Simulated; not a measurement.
# F4Cl4Sn3, r2SCAN: a self-consistent calculation at fixed positions

Program: an electronic-structure code (development build), plane waves with its own PAW datasets. The cell is a crystal's, with a point defect. It was generated, and needn't be a real material.

## Input

Lengths are in Å, energies in eV and positions fractional. Keys for the starting density, mixing and convergence are left out.

```yaml
crystal:
  lattice:
    - [6.170856, -0.006069, 0.044232]
    - [-0.004324, 4.465446, 8.1e-05]
    - [0.073185, 0.000188, 10.186434]
  atoms:
    - { symbol: F, position: [0.40647, 0.260913, 0.503631] }
    - { symbol: F, position: [0.06967, 0.689671, 0.013325] }
    - { symbol: F, position: [0.881947, 0.218737, 0.981264] }
    - { symbol: F, position: [0.605727, 0.751421, 0.479447] }
    - { symbol: Cl, position: [0.388055, 0.21912, 0.878569] }
    - { symbol: Cl, position: [0.131128, 0.749949, 0.366289] }
    - { symbol: Cl, position: [0.87172, 0.213743, 0.636202] }
    - { symbol: Cl, position: [0.666381, 0.750636, 0.144301] }
    - { symbol: Sn, position: [0.24621, 0.281437, 0.080393] }
    - { symbol: Sn, position: [0.315501, 0.746247, 0.591306] }
    - { symbol: Sn, position: [0.695239, 0.229185, 0.415281] }
kpoints:
  mp_grid: { grid: [3, 4, 2], shift: [0.5, 0.5, 0.5] }
magnetization:
  spin_polarized: false
scf:
  occupations: { method: fermi_dirac }
  lower_state_search: "off"
hamiltonian:
  pseudopotentials: { kind: paw }
  xc: r2scan
basis:
  ecutwfc: 500
```

## Result

- Free energy: -25691.3956 eV per cell, -2335.5814 eV per atom (its zero depends on the PAW datasets)
- Energy extrapolated to zero smearing: -25691.2669 eV per cell
- Valence electrons: 98
- k-points at the start of the run: 12
- Spin: not polarised

Electrons near each atom are the smooth valence density's integral over a sphere (radii in Å: F 0.96, Cl 1.28, Sn 1.40). The spheres may overlap, only waves up to 11 Å⁻¹ are summed, and the values aren't ionic charges.

| Atom | Electrons |
|---|---|
| F 1 | 6.77 |
| F 2 | 6.59 |
| F 3 | 6.51 |
| F 4 | 6.75 |
| Cl 5 | 6.26 |
| Cl 6 | 6.18 |
| Cl 7 | 6.16 |
| Cl 8 | 5.94 |
| Sn 9 | 11.95 |
| Sn 10 | 11.95 |
| Sn 11 | 12.07 |

Long-wave Fourier components of the smooth valence density, as its integral over the cell times exp(-iG·r), in electrons:

| h k l | d, Å | Re | Im |
|---|---|---|---|
| 0 0 1 | 10.186 | -10.5 | -6.86 |
| 1 0 0 | 6.170 | -7.31 | -7.97 |
| 1 0 1 | 5.311 | 23.9 | -9.04 |
| 1 0 -1 | 5.244 | 12.9 | -7.77 |
| 0 0 2 | 5.093 | 38.6 | -7.48 |
| 0 1 0 | 4.465 | -0.24 | -10.0 |
| 0 1 1 | 4.090 | -2.11 | -7.27 |
| 0 1 -1 | 4.090 | -4.60 | -11.1 |
| 1 0 2 | 3.956 | -16.2 | -5.54 |
| 1 0 -2 | 3.900 | 9.76 | -2.11 |
| 1 -1 0 | 3.621 | -8.46 | 4.03 |
| 1 1 0 | 3.614 | 6.10 | 6.51 |
| 1 -1 1 | 3.421 | 11.8 | -5.96 |
| 1 1 1 | 3.415 | -13.6 | 9.24 |

This state isn't known to be the ground state.
